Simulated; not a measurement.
# Si2LuRh2, PBE: a self-consistent calculation at fixed positions

Program: an electronic-structure code (development build), plane waves with its own PAW datasets. The cell is a slab in vacuum. It was generated, and needn't be a real material.

## Input

Lengths are in Å, energies in eV and positions fractional. Keys for the starting density, mixing and convergence are left out.

```yaml
crystal:
  lattice:
    - [8.028159, 0.0, 0.0]
    - [0.89102, 3.928983, 0.0]
    - [0.0, 0.0, 12.630463]
  atoms:
    - { symbol: Si, position: [0.512109, 0.246285, 0.122405] }
    - { symbol: Si, position: [0.886461, 0.545513, 0.093508] }
    - { symbol: Lu, position: [0.194112, 0.900392, 0.102624] }
    - { symbol: Rh, position: [0.600188, 0.700766, 0.055428] }
    - { symbol: Rh, position: [0.798651, 0.103106, 0.160037] }
kpoints:
  mp_grid: { grid: [3, 5, 1], shift: [0.5, 0.0, 0.0] }
magnetization:
  spin_polarized: false
scf:
  occupations: { method: fermi_dirac }
  lower_state_search: "off"
hamiltonian:
  pseudopotentials: { kind: paw }
  xc: pbe
basis:
  ecutwfc: 420
```

## Result

- Free energy: -28807.9664 eV per cell, -5761.5933 eV per atom (its zero depends on the PAW datasets)
- Energy extrapolated to zero smearing: -28807.8754 eV per cell
- Valence electrons: 67
- k-points at the start of the run: 8
- Spin: not polarised

Electrons near each atom are the smooth valence density's integral over a sphere (radii in Å: Si 1.40, Lu 1.40, Rh 1.40). The spheres may overlap, only waves up to 11 Å⁻¹ are summed, and the values aren't ionic charges.

| Atom | Electrons |
|---|---|
| Si 1 | 3.66 |
| Si 2 | 3.70 |
| Lu 3 | 22.59 |
| Rh 4 | 16.42 |
| Rh 5 | 16.44 |

Long-wave Fourier components of the smooth valence density, as its integral over the cell times exp(-iG·r), in electrons:

| h k l | d, Å | Re | Im |
|---|---|---|---|
| 0 0 1 | 12.630 | 49.5 | -38.8 |
| 1 0 0 | 7.829 | -0.90 | 5.21 |
| 1 0 1 | 6.654 | 0.76 | -2.16 |
| 1 0 -1 | 6.654 | -7.33 | 4.82 |
| 0 0 2 | 6.315 | 12.7 | -50.8 |
| 1 0 2 | 4.915 | -7.71 | -6.96 |
| 1 0 -2 | 4.915 | -8.15 | -1.46 |
| 0 0 3 | 4.210 | -15.6 | -35.8 |
| 0 1 0 | 3.929 | 20.1 | 14.4 |
| 2 0 0 | 3.915 | -19.0 | -15.6 |
| 1 1 0 | 3.872 | 20.7 | -14.4 |
| 0 1 1 | 3.752 | 16.2 | -0.28 |
| 0 1 -1 | 3.752 | 9.21 | 30.5 |
| 2 0 1 | 3.739 | -16.6 | -1.19 |

This state isn't known to be the ground state.
